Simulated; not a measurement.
# Cu2P2, r2SCAN: a self-consistent calculation at fixed positions

Program: an electronic-structure code (development build), plane waves with its own PAW datasets. The cell is a known structure type with other elements put in, at an estimated volume. It was generated, and needn't be a real material.

## Input

Lengths are in Å, energies in eV and positions fractional. Keys for the starting density, mixing and convergence are left out.

```yaml
crystal:
  lattice:
    - [2.45467127, 2.45467127, 0.0]
    - [-2.45467127, 2.45467127, 0.0]
    - [0.0, 0.0, 4.90934255]
  atoms:
    - { symbol: Cu, position: [0.0, 0.0, 0.0], spin: 2.0 }
    - { symbol: Cu, position: [0.5, 0.5, 0.5], spin: 2.0 }
    - { symbol: P, position: [0.0, 0.0, 0.5] }
    - { symbol: P, position: [0.5, 0.5, 0.0] }
kpoints:
  mp_grid: { grid: [5, 5, 4], shift: [0.0, 0.0, 0.0] }
magnetization:
  spin_polarized: true
scf:
  occupations: { method: fermi_dirac, width: 0.0184 }
hamiltonian:
  pseudopotentials: { kind: paw }
  xc: r2scan
basis:
  ecutwfc: 500
```

## Result

- Free energy: -14779.8616 eV per cell, -3694.9654 eV per atom (its zero depends on the PAW datasets)
- Energy extrapolated to zero smearing: -14779.8606 eV per cell
- Valence electrons: 48
- k-points at the start of the run: 18
- Spin: collinear, with every site's spin moment under 0.01 μB

Electrons near each atom are the smooth valence density's integral over a sphere (radii in Å: Cu 1.40, P 1.39). The spheres may overlap, only waves up to 11 Å⁻¹ are summed, and the values aren't ionic charges.

| Atom | Electrons |
|---|---|
| Cu 1 | 18.64 |
| Cu 2 | 18.64 |
| P 3 | 4.57 |
| P 4 | 4.57 |

Long-wave Fourier components of the smooth valence density, as its integral over the cell times exp(-iG·r), in electrons:

| h k l | d, Å | Re | Im |
|---|---|---|---|
| 0 1 1 | 2.834 | 25.3 | 0.00 |
| 0 1 -1 | 2.834 | 25.3 | 0.00 |
| 1 0 1 | 2.834 | 25.3 | 0.00 |
| 1 0 -1 | 2.834 | 25.3 | 0.00 |
| 0 0 2 | 2.455 | 28.1 | 0.00 |
| 1 1 0 | 2.455 | 28.0 | 0.00 |
| 1 -1 0 | 2.455 | 28.0 | 0.00 |
| 1 1 2 | 1.736 | 20.1 | 0.00 |
| 1 1 -2 | 1.736 | 20.1 | 0.00 |
| 1 -1 2 | 1.736 | 20.1 | 0.00 |
| 1 -1 -2 | 1.736 | 20.1 | 0.00 |
| 0 2 0 | 1.736 | 20.0 | 0.00 |
| 2 0 0 | 1.736 | 20.0 | 0.00 |
| 0 1 3 | 1.480 | 17.3 | 0.00 |

This state isn't known to be the ground state.
